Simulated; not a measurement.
# Ni2Se2Tl, PBE0: a self-consistent calculation at fixed positions

Program: an electronic-structure code (development build), plane waves with its own PAW datasets. The cell matches entry 1538748 of the Crystallography Open Database, at 1.038 times its volume per atom.

## Input

Lengths are in Å, energies in eV and positions fractional. Keys for the starting density, mixing and convergence are left out.

```yaml
crystal:
  lattice:
    - [0.0, 3.914038, 0.0]
    - [3.914038, 0.0, 0.0]
    - [1.957019, 1.957019, -6.788314]
  atoms:
    - { symbol: Ni, position: [0.75, 0.25, 0.5], spin: 2.0 }
    - { symbol: Ni, position: [0.25, 0.75, 0.5], spin: 2.0 }
    - { symbol: Se, position: [0.36, 0.36, 0.28] }
    - { symbol: Se, position: [0.64, 0.64, 0.72] }
    - { symbol: Tl, position: [0.0, 0.0, 0.0] }
kpoints:
  mp_grid: { grid: [5, 5, 3], shift: [0, 0, 0] }
magnetization:
  spin_polarized: true
scf:
  occupations: { method: fermi_dirac }
hamiltonian:
  pseudopotentials: { kind: paw }
  xc: pbe0
basis:
  ecutwfc: 420
```

## Result

- Free energy: -34063.2724 eV per cell, -6812.6545 eV per atom (its zero depends on the PAW datasets)
- Energy extrapolated to zero smearing: -34063.2720 eV per cell
- Valence electrons: 81
- k-points at the start of the run: 24
- Spin: collinear
- Total spin moment of the cell: about 3.0 μB

Electrons near each atom are the smooth valence density's integral over a sphere (radii in Å: Ni 1.38, Se 1.40, Tl 1.40). The spheres may overlap, only waves up to 11 Å⁻¹ are summed, and the values aren't ionic charges. The spin moments are the program's own, from other spheres that don't overlap.

| Atom | Electrons | Spin moment, μB |
|---|---|---|
| Ni 1 | 17.42 | 1.46 |
| Ni 2 | 17.54 | 1.14 |
| Se 3 | 15.18 | 0.12 |
| Se 4 | 15.18 | 0.12 |
| Tl 5 | 11.11 | 0.03 |

Long-wave Fourier components of the smooth valence density, as the integral over the cell of the density times exp(-iG·r), in electrons:

| h k l | d, Å | Re | Im |
|---|---|---|---|
| 0 0 1 | 6.788 | -28.0 | 0.00 |
| 0 1 0 | 3.761 | -7.33 | 0.10 |
| 0 1 1 | 3.761 | -7.35 | -0.10 |
| 1 0 0 | 3.761 | -7.35 | -0.10 |
| 1 0 1 | 3.761 | -7.33 | 0.10 |
| 0 0 2 | 3.394 | 14.5 | 0.00 |
| 0 1 2 | 2.960 | 25.7 | 0.07 |
| 0 1 -1 | 2.960 | 25.8 | -0.09 |
| 1 0 2 | 2.960 | 25.8 | -0.09 |
| 1 0 -1 | 2.960 | 25.7 | 0.07 |
| 1 1 1 | 2.768 | 0.99 | -0.05 |
| 1 -1 0 | 2.768 | 0.92 | 0.00 |
| 1 1 0 | 2.563 | 27.1 | 0.05 |
| 1 1 2 | 2.563 | 27.1 | 0.05 |

This state isn't known to be the ground state.
